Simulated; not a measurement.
# Si2Zr2O8, r2SCAN: a self-consistent calculation at fixed positions

Program: an electronic-structure code (development build), plane waves with its own PAW datasets. The cell is strained, with displaced atoms. It was generated, and needn't be a real material.

## Input

Lengths are in Å, energies in eV and positions fractional. Keys for the starting density, mixing and convergence are left out.

```yaml
crystal:
  lattice:
    - [-3.305569, 3.25541, 2.835032]
    - [3.24, -3.307831, 2.820513]
    - [3.378082, 3.380344, -2.89292]
  atoms:
    - { symbol: Si, position: [0.373176, 0.617007, 0.759788] }
    - { symbol: Si, position: [0.627853, 0.381619, 0.256282] }
    - { symbol: Zr, position: [0.878727, 0.132973, 0.75348] }
    - { symbol: Zr, position: [0.115903, 0.874256, 0.242838] }
    - { symbol: O, position: [0.258622, 0.193096, 0.058852] }
    - { symbol: O, position: [0.202847, 0.645523, 0.939082] }
    - { symbol: O, position: [0.625308, 0.191966, 0.421474] }
    - { symbol: O, position: [0.191853, 0.260588, 0.573402] }
    - { symbol: O, position: [0.736179, 0.798919, 0.928902] }
    - { symbol: O, position: [0.80584, 0.74226, 0.445331] }
    - { symbol: O, position: [0.361065, 0.803766, 0.562008] }
    - { symbol: O, position: [0.811324, 0.372729, 0.064265] }
kpoints:
  mp_grid: { grid: [4, 4, 4], shift: [0.5, 0.5, 0.0] }
magnetization:
  spin_polarized: false
scf:
  occupations: { method: cold, width: 0.0645 }
  lower_state_search: "off"
hamiltonian:
  pseudopotentials: { kind: paw }
  xc: r2scan
basis:
  ecutwfc: 500
```

## Result

- Free energy: -14235.9037 eV per cell, -1186.3253 eV per atom (its zero depends on the PAW datasets)
- Energy extrapolated to zero smearing: -14235.9037 eV per cell
- Valence electrons: 80
- k-points at the start of the run: 32
- Spin: not polarised

Electrons near each atom are the smooth valence density's integral over a sphere (radii in Å: Si 1.40, Zr 1.40, O 0.95). The spheres may overlap, only waves up to 11 Å⁻¹ are summed, and the values aren't ionic charges.

| Atom | Electrons |
|---|---|
| Si 1 | 8.15 |
| Si 2 | 8.00 |
| Zr 3 | 10.30 |
| Zr 4 | 10.30 |
| O 5 | 5.97 |
| O 6 | 6.00 |
| O 7 | 5.99 |
| O 8 | 6.02 |
| O 9 | 6.00 |
| O 10 | 5.99 |
| O 11 | 5.88 |
| O 12 | 5.94 |

Long-wave Fourier components of the smooth valence density, as the integral over the cell of the density times exp(-iG·r), in electrons:

| h k l | d, Å | Re | Im |
|---|---|---|---|
| 0 0 1 | 4.736 | 0.79 | 0.37 |
| 1 -1 0 | 4.635 | 0.08 | -0.34 |
| 1 0 -1 | 4.346 | 7.24 | -0.65 |
| 0 1 -1 | 4.341 | -7.47 | 0.33 |
| 1 0 0 | 4.266 | 8.34 | -0.28 |
| 0 1 0 | 4.252 | 7.65 | 0.30 |
| 1 -1 1 | 3.317 | -21.3 | 0.60 |
| 1 -1 -1 | 3.308 | 20.9 | -0.86 |
| 1 1 -1 | 2.827 | -0.57 | -0.28 |
| 0 1 -2 | 2.673 | 3.28 | 1.06 |
| 1 0 -2 | 2.671 | 4.88 | 0.82 |
| 2 -1 -1 | 2.618 | -3.76 | -0.49 |
| 1 0 1 | 2.616 | 4.17 | -0.04 |
| 1 -2 1 | 2.614 | 3.44 | -0.52 |

This state isn't known to be the ground state.
